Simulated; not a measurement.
# NiBr2, PBE: a self-consistent calculation at fixed positions

Program: an electronic-structure code (development build), plane waves with its own PAW datasets. The cell is a known structure type with other elements put in, then strained and with its atoms displaced. It was generated, and needn't be a real material.

## Input

Lengths are in Å, energies in eV and positions fractional. Keys for the starting density, mixing and convergence are left out.

```yaml
crystal:
  lattice:
    - [1.660011, 3.136969, 0.053891]
    - [-1.80012, 3.217861, -0.023586]
    - [0.128848, 0.029098, 6.006132]
  atoms:
    - { symbol: Ni, position: [0.005416, 0.014068, 0.998382] }
    - { symbol: Br, position: [0.321986, 0.361749, 0.250597] }
    - { symbol: Br, position: [0.659167, 0.684186, 0.738183] }
kpoints:
  mp_grid: { grid: [6, 6, 3], shift: [0.0, 0.5, 0.5] }
magnetization:
  spin_polarized: false
scf:
  occupations: { method: fermi_dirac }
  lower_state_search: "off"
hamiltonian:
  pseudopotentials: { kind: paw }
  xc: pbe
basis:
  ecutwfc: 420
```

## Result

- Free energy: -11406.5875 eV per cell, -3802.1958 eV per atom (its zero depends on the PAW datasets)
- Energy extrapolated to zero smearing: -11406.4957 eV per cell
- Valence electrons: 32
- k-points at the start of the run: 54
- Spin: not polarised

Electrons near each atom are the smooth valence density's integral over a sphere (radii in Å: Ni 1.38, Br 1.40). The spheres may overlap, only waves up to 11 Å⁻¹ are summed, and the values aren't ionic charges.

| Atom | Electrons |
|---|---|
| Ni 1 | 17.33 |
| Br 2 | 6.08 |
| Br 3 | 6.06 |

Long-wave Fourier components of the smooth valence density, as the integral over the cell of the density times exp(-iG·r), in electrons:

| h k l | d, Å | Re | Im |
|---|---|---|---|
| 0 0 1 | 6.002 | 16.1 | 0.16 |
| 1 1 0 | 3.175 | 10.8 | -1.44 |
| 0 1 0 | 3.095 | 10.6 | -0.76 |
| 0 0 2 | 3.001 | 7.93 | -0.13 |
| 1 0 0 | 2.978 | 10.8 | -0.62 |
| 1 1 1 | 2.819 | 17.5 | -1.70 |
| 1 1 -1 | 2.793 | 8.78 | -1.22 |
| 0 1 -1 | 2.790 | 17.1 | -2.03 |
| 1 0 1 | 2.715 | 8.99 | -0.69 |
| 0 1 1 | 2.713 | 9.05 | -0.59 |
| 1 0 -1 | 2.623 | 16.4 | -0.47 |
| 1 1 2 | 2.193 | 12.2 | -1.17 |
| 0 1 -2 | 2.192 | 12.3 | -1.45 |
| 1 1 -2 | 2.169 | 12.3 | -1.78 |

This state isn't known to be the ground state. Spin polarisation was switched off, and a magnetic state may lie much lower.
